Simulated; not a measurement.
# B2Ir3Er, PBE: a self-consistent calculation at fixed positions

Program: an electronic-structure code (development build), plane waves with its own PAW datasets. The cell is a slab in vacuum. It was generated, and needn't be a real material.

## Input

Lengths are in Å, energies in eV and positions fractional. Keys for the starting density, mixing and convergence are left out.

```yaml
crystal:
  lattice:
    - [2.995313, 0.0, 0.0]
    - [0.118891, -5.362847, 0.0]
    - [0.0, 0.0, 20.22853796]
  atoms:
    - { symbol: B, position: [0.03238, 0.395094, 0.42019844] }
    - { symbol: B, position: [0.028552, 0.959225, 0.50369976] }
    - { symbol: Ir, position: [0.569501, 0.187574, 0.4580482] }
    - { symbol: Ir, position: [0.545643, 0.631997, 0.45986059] }
    - { symbol: Ir, position: [0.591398, 0.887262, 0.57606165] }
    - { symbol: Er, position: [0.045278, 0.399503, 0.57980157] }
kpoints:
  mp_grid: { grid: [6, 4, 1], shift: [0.0, 0.5, 0.0] }
magnetization:
  spin_polarized: false
scf:
  occupations: { method: gaussian, width: 0.0404 }
  lower_state_search: "off"
hamiltonian:
  pseudopotentials: { kind: paw }
  xc: pbe
efield:
  axis: 3
  dipole_correction: true
  amplitude: 0.096
basis:
  ecutwfc: 420
```

## Result

- Free energy: -48201.3739 eV per cell, -8033.5623 eV per atom (its zero depends on the PAW datasets)
- Energy extrapolated to zero smearing: -48201.3551 eV per cell
- Valence electrons: 79
- k-points at the start of the run: 12
- Spin: not polarised

Electrons near each atom are the smooth valence density's integral over a sphere (radii in Å: B 1.15, Ir 1.40, Er 1.40). The spheres may overlap, only waves up to 11 Å⁻¹ are summed, and the values aren't ionic charges.

| Atom | Electrons |
|---|---|
| B 1 | 3.28 |
| B 2 | 3.26 |
| Ir 3 | 16.62 |
| Ir 4 | 16.26 |
| Ir 5 | 16.07 |
| Er 6 | 20.11 |

Long-wave Fourier components of the smooth valence density, as its integral over the cell times exp(-iG·r), in electrons:

| h k l | d, Å | Re | Im |
|---|---|---|---|
| 0 0 1 | 20.229 | -71.9 | 8.22 |
| 0 0 2 | 10.114 | 53.0 | -12.7 |
| 0 0 3 | 6.743 | -27.8 | 11.3 |
| 0 1 0 | 5.363 | -8.02 | -5.21 |
| 0 1 1 | 5.184 | 6.58 | 4.23 |
| 0 1 -1 | 5.184 | 7.51 | 5.01 |
| 0 0 4 | 5.057 | 3.17 | -4.38 |
| 0 1 2 | 4.738 | -3.56 | -2.45 |
| 0 1 -2 | 4.738 | -5.25 | -3.54 |
| 0 1 3 | 4.197 | -0.32 | 0.51 |
| 0 1 -3 | 4.197 | 2.02 | 1.00 |
| 0 0 5 | 4.046 | 15.6 | -6.02 |
| 0 1 4 | 3.679 | 4.17 | 0.85 |
| 0 1 -4 | 3.679 | 1.09 | 2.13 |

This state isn't known to be the ground state.
